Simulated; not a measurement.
# Sc2Si2N2, r2SCAN: a self-consistent calculation at fixed positions

Program: an electronic-structure code (development build), plane waves with its own PAW datasets. The cell is a known structure type with other elements put in, at an estimated volume. It was generated, and needn't be a real material.

## Input

Lengths are in Å, energies in eV and positions fractional. Keys for the starting density, mixing and convergence are left out.

```yaml
crystal:
  lattice:
    - [3.706626, 0.0, 0.0]
    - [1.853313, -6.114108, 0.0]
    - [0.0, 0.0, -3.438123]
  atoms:
    - { symbol: Sc, position: [0.1386, 0.7228, 0.75] }
    - { symbol: Sc, position: [0.8614, 0.2772, 0.25] }
    - { symbol: Si, position: [0.4624, 0.0752, 0.75] }
    - { symbol: Si, position: [0.5376, 0.9248, 0.25] }
    - { symbol: "N", position: [0.3357, 0.3286, 0.75] }
    - { symbol: "N", position: [0.6643, 0.6714, 0.25] }
kpoints:
  mp_grid: { grid: [5, 3, 5], shift: [0.0, 0.0, 0.5] }
magnetization:
  spin_polarized: false
scf:
  occupations: { method: cold, width: 0.0943 }
  lower_state_search: "off"
hamiltonian:
  pseudopotentials: { kind: paw }
  xc: r2scan
basis:
  ecutwfc: 500
```

## Result

- Free energy: -6331.1051 eV per cell, -1055.1842 eV per atom (its zero depends on the PAW datasets)
- Energy extrapolated to zero smearing: -6331.1057 eV per cell
- Valence electrons: 40
- k-points at the start of the run: 24
- Spin: not polarised

Electrons near each atom are the smooth valence density's integral over a sphere (radii in Å: Sc 1.40, Si 1.40, N 1.02). The spheres may overlap, only waves up to 11 Å⁻¹ are summed, and the values aren't ionic charges.

| Atom | Electrons |
|---|---|
| Sc 1 | 9.50 |
| Sc 2 | 9.50 |
| Si 3 | 5.69 |
| Si 4 | 5.69 |
| N 5 | 5.11 |
| N 6 | 5.11 |

Long-wave Fourier components of the smooth valence density, as its integral over the cell times exp(-iG·r), in electrons:

| h k l | d, Å | Re | Im |
|---|---|---|---|
| 0 1 0 | 6.114 | -2.17 | 0.00 |
| 1 0 0 | 3.547 | 1.90 | 0.00 |
| 1 1 0 | 3.547 | 1.90 | 0.00 |
| 0 2 0 | 3.057 | -14.1 | 0.00 |
| 0 1 1 | 2.997 | -5.37 | 0.00 |
| 0 1 -1 | 2.997 | 5.37 | 0.00 |
| 1 2 0 | 2.742 | -4.85 | 0.00 |
| 1 -1 0 | 2.742 | -4.85 | 0.00 |
| 1 0 1 | 2.469 | 13.2 | 0.00 |
| 1 0 -1 | 2.469 | -13.2 | 0.00 |
| 1 1 1 | 2.469 | -13.2 | 0.00 |
| 1 1 -1 | 2.469 | 13.2 | 0.00 |
| 0 2 1 | 2.285 | -0.75 | 0.00 |
| 0 2 -1 | 2.285 | 0.75 | 0.00 |

This state isn't known to be the ground state.
